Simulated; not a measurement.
# Cu2Br6Rb2, PBE +U: a self-consistent calculation at fixed positions

Program: an electronic-structure code (development build), plane waves with its own PAW datasets. The cell is a known structure type with other elements put in, at an estimated volume. It was generated, and needn't be a real material.

## Input

Lengths are in Å, energies in eV and positions fractional. Keys for the starting density, mixing and convergence are left out.

```yaml
crystal:
  lattice:
    - [0.0, 5.17500119, 5.17500119]
    - [5.17500119, 0.0, 5.17500119]
    - [5.17500119, 5.17500119, 0.0]
  atoms:
    - { symbol: Cu, position: [0.0, 0.0, 0.0], spin: 1.0 }
    - { symbol: Cu, position: [0.5, 0.5, 0.5], spin: 1.0 }
    - { symbol: Br, position: [0.75, 0.25, 0.25] }
    - { symbol: Br, position: [0.25, 0.75, 0.75] }
    - { symbol: Br, position: [0.25, 0.75, 0.25] }
    - { symbol: Br, position: [0.75, 0.25, 0.75] }
    - { symbol: Br, position: [0.25, 0.25, 0.75] }
    - { symbol: Br, position: [0.75, 0.75, 0.25] }
    - { symbol: Rb, position: [0.25, 0.25, 0.25] }
    - { symbol: Rb, position: [0.75, 0.75, 0.75] }
kpoints:
  mp_grid: { grid: [3, 3, 3], shift: [0.0, 0.0, 0.0] }
magnetization:
  spin_polarized: true
scf:
  occupations: { method: fermi_dirac, width: 0.0736 }
hamiltonian:
  pseudopotentials: { kind: paw }
  xc: pbe
  hubbard:
    projectors: all-electron-ortho-atomic
    sites: [{ species: Cu, l: d, u_eff: 6.32 }]
basis:
  ecutwfc: 420
```

## Result

- Free energy: -36491.1705 eV per cell, -3649.1171 eV per atom (its zero depends on the PAW datasets)
- Energy extrapolated to zero smearing: -36491.1148 eV per cell
- Valence electrons: 98
- k-points at the start of the run: 4
- Spin: collinear, with every site's spin moment under 0.01 μB

Electrons near each atom are the smooth valence density's integral over a sphere (radii in Å: Cu 1.40, Br 1.40, Rb 1.40). The spheres may overlap, only waves up to 11 Å⁻¹ are summed, and the values aren't ionic charges.

| Atom | Electrons |
|---|---|
| Cu 1 | 18.35 |
| Cu 2 | 18.35 |
| Br 3 | 6.07 |
| Br 4 | 6.07 |
| Br 5 | 6.07 |
| Br 6 | 6.07 |
| Br 7 | 6.07 |
| Br 8 | 6.07 |
| Rb 9 | 7.43 |
| Rb 10 | 7.43 |

Long-wave Fourier components of the smooth valence density, as its integral over the cell times exp(-iG·r), in electrons:

| h k l | d, Å | Re | Im |
|---|---|---|---|
| 0 1 1 | 5.175 | 31.4 | 0.00 |
| 1 0 1 | 5.175 | 31.4 | 0.00 |
| 1 1 0 | 5.175 | 31.4 | 0.00 |
| 0 1 -1 | 3.659 | 33.8 | 0.00 |
| 1 0 -1 | 3.659 | 33.8 | 0.00 |
| 1 1 2 | 3.659 | 33.8 | 0.00 |
| 1 2 1 | 3.659 | 33.8 | 0.00 |
| 1 -1 0 | 3.659 | 33.8 | 0.00 |
| 2 1 1 | 3.659 | 33.8 | 0.00 |
| 0 0 2 | 2.988 | 3.83 | 0.00 |
| 0 2 0 | 2.988 | 3.83 | 0.00 |
| 2 0 0 | 2.988 | 3.83 | 0.00 |
| 2 2 2 | 2.988 | 3.83 | 0.00 |
| 0 2 2 | 2.587 | 46.0 | 0.00 |

This state isn't known to be the ground state.
